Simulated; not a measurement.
# O4Zr2Cr2, r2SCAN +U: a self-consistent calculation at fixed positions

Program: an electronic-structure code (development build), plane waves with its own PAW datasets. The cell is a known structure type with other elements put in, at an estimated volume. It was generated, and needn't be a real material.

## Input

Lengths are in Å, energies in eV and positions fractional. Keys for the starting density, mixing and convergence are left out.

```yaml
crystal:
  lattice:
    - [2.98875643, 0.0, 0.0]
    - [-1.49437822, 2.58833898, 0.0]
    - [0.0, -3.45111272, 9.91177098]
  atoms:
    - { symbol: O, position: [0.2416, 0.4832, 0.3624] }
    - { symbol: O, position: [0.2416, 0.4832, 0.8624] }
    - { symbol: O, position: [0.7584, 0.5168, 0.1376] }
    - { symbol: O, position: [0.7584, 0.5168, 0.6376] }
    - { symbol: Zr, position: [0.0, 0.0, 0.0] }
    - { symbol: Zr, position: [0.0, 0.0, 0.5] }
    - { symbol: Cr, position: [0.5, 0.0, 0.25], spin: 3.0 }
    - { symbol: Cr, position: [0.5, 0.0, 0.75], spin: -3.0 }
kpoints:
  mp_grid: { grid: [7, 7, 2], shift: [0.0, 0.0, 0.0] }
magnetization:
  spin_polarized: true
scf:
  occupations: { method: fermi_dirac }
hamiltonian:
  pseudopotentials: { kind: paw }
  xc: r2scan
  hubbard:
    projectors: all-electron-ortho-atomic
    sites: [{ species: Cr, l: d, u: 4.82, j: 0.43 }]
basis:
  ecutwfc: 500
```

## Result

- Free energy: -17430.0345 eV per cell, -2178.7543 eV per atom (its zero depends on the PAW datasets)
- Energy extrapolated to zero smearing: -17430.0034 eV per cell
- Valence electrons: 76
- k-points at the start of the run: 50 (the crystal's symmetry wasn't imposed)
- Spin: collinear
- Total spin moment of the cell: about 0.0 μB

Electrons near each atom are the smooth valence density's integral over a sphere (radii in Å: O 0.95, Zr 1.40, Cr 1.40). The spheres may overlap, only waves up to 11 Å⁻¹ are summed, and the values aren't ionic charges. The spin moments are the program's own, from other spheres that don't overlap.

| Atom | Electrons | Spin moment, μB |
|---|---|---|
| O 1 | 5.93 | 0.07 |
| O 2 | 5.93 | -0.07 |
| O 3 | 5.93 | 0.07 |
| O 4 | 5.93 | -0.07 |
| Zr 5 | 10.72 | 0.00 |
| Zr 6 | 10.72 | 0.00 |
| Cr 7 | 13.98 | 3.08 |
| Cr 8 | 13.98 | -3.08 |

Long-wave Fourier components of the smooth valence density, as its integral over the cell times exp(-iG·r), in electrons:

| h k l | d, Å | Re | Im |
|---|---|---|---|
| 0 0 2 | 4.956 | -8.96 | 0.00 |
| 0 1 -1 | 2.579 | 0.00 | -0.03 |
| 1 -1 1 | 2.579 | 0.00 | 0.03 |
| 1 -1 0 | 2.550 | -6.36 | 0.00 |
| 1 0 0 | 2.550 | -6.30 | 0.00 |
| 0 1 -2 | 2.550 | -6.36 | 0.00 |
| 0 0 4 | 2.478 | 11.1 | 0.00 |
| 0 1 0 | 2.444 | 10.1 | 0.00 |
| 1 -1 2 | 2.444 | 10.1 | 0.00 |
| 1 0 -2 | 2.444 | 10.1 | 0.00 |
| 1 -1 -1 | 2.373 | 0.00 | -0.13 |
| 0 1 -3 | 2.373 | 0.00 | 0.13 |
| 0 1 1 | 2.210 | 0.00 | -0.05 |
| 1 -1 3 | 2.210 | 0.00 | 0.05 |

This state isn't known to be the ground state.
